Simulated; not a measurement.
# Br4BCu, r2SCAN: a self-consistent calculation at fixed positions

Program: an electronic-structure code (development build), plane waves with its own PAW datasets. The cell is a known structure type with other elements put in, at an estimated volume. It was generated, and needn't be a real material.

## Input

Lengths are in Å, energies in eV and positions fractional. Keys for the starting density, mixing and convergence are left out.

```yaml
crystal:
  lattice:
    - [0.0, 5.443536, 0.0]
    - [5.443536, 0.0, 0.0]
    - [2.721768, 2.721768, -5.110927]
  atoms:
    - { symbol: Br, position: [0.63705, 0.62495, 0.24778] }
    - { symbol: Br, position: [0.37505, 0.88483, 0.75222] }
    - { symbol: Br, position: [0.11517, 0.12727, 0.24778] }
    - { symbol: Br, position: [0.87273, 0.36295, 0.75222] }
    - { symbol: B, position: [0.75, 0.25, 0.5] }
    - { symbol: Cu, position: [0.5, 0.5, 0.0] }
kpoints:
  mp_grid: { grid: [4, 4, 4], shift: [0.0, 0.0, 0.5] }
magnetization:
  spin_polarized: false
scf:
  occupations: { method: fermi_dirac, width: 0.043 }
  lower_state_search: "off"
hamiltonian:
  pseudopotentials: { kind: paw }
  xc: r2scan
basis:
  ecutwfc: 500
```

## Result

- Free energy: -17960.6539 eV per cell, -2993.4423 eV per atom (its zero depends on the PAW datasets)
- Energy extrapolated to zero smearing: -17960.6539 eV per cell
- Valence electrons: 50
- k-points at the start of the run: 12
- Spin: not polarised

Electrons near each atom are the smooth valence density's integral over a sphere (radii in Å: Br 1.40, B 1.15, Cu 1.40). The spheres may overlap, only waves up to 11 Å⁻¹ are summed, and the values aren't ionic charges.

| Atom | Electrons |
|---|---|
| Br 1 | 6.09 |
| Br 2 | 6.09 |
| Br 3 | 6.09 |
| Br 4 | 6.09 |
| B 5 | 2.20 |
| Cu 6 | 18.78 |

Long-wave Fourier components of the smooth valence density, as its integral over the cell times exp(-iG·r), in electrons:

| h k l | d, Å | Re | Im |
|---|---|---|---|
| 0 0 1 | 5.111 | 15.3 | 0.00 |
| 0 1 0 | 4.805 | -16.4 | -2.48 |
| 0 1 1 | 4.805 | -16.4 | 2.48 |
| 1 0 0 | 4.805 | -16.4 | 2.48 |
| 1 0 1 | 4.805 | -16.4 | -2.48 |
| 1 1 1 | 3.849 | 14.5 | 0.00 |
| 1 -1 0 | 3.849 | 14.5 | 0.00 |
| 1 1 0 | 3.075 | 16.0 | -11.8 |
| 1 1 2 | 3.075 | 16.0 | 11.8 |
| 1 -1 1 | 3.075 | 16.0 | -11.8 |
| 1 -1 -1 | 3.075 | 16.0 | 11.8 |
| 0 1 2 | 2.888 | -14.5 | -0.56 |
| 0 1 -1 | 2.888 | -14.5 | 0.56 |
| 1 0 2 | 2.888 | -14.5 | 0.56 |

This state isn't known to be the ground state.
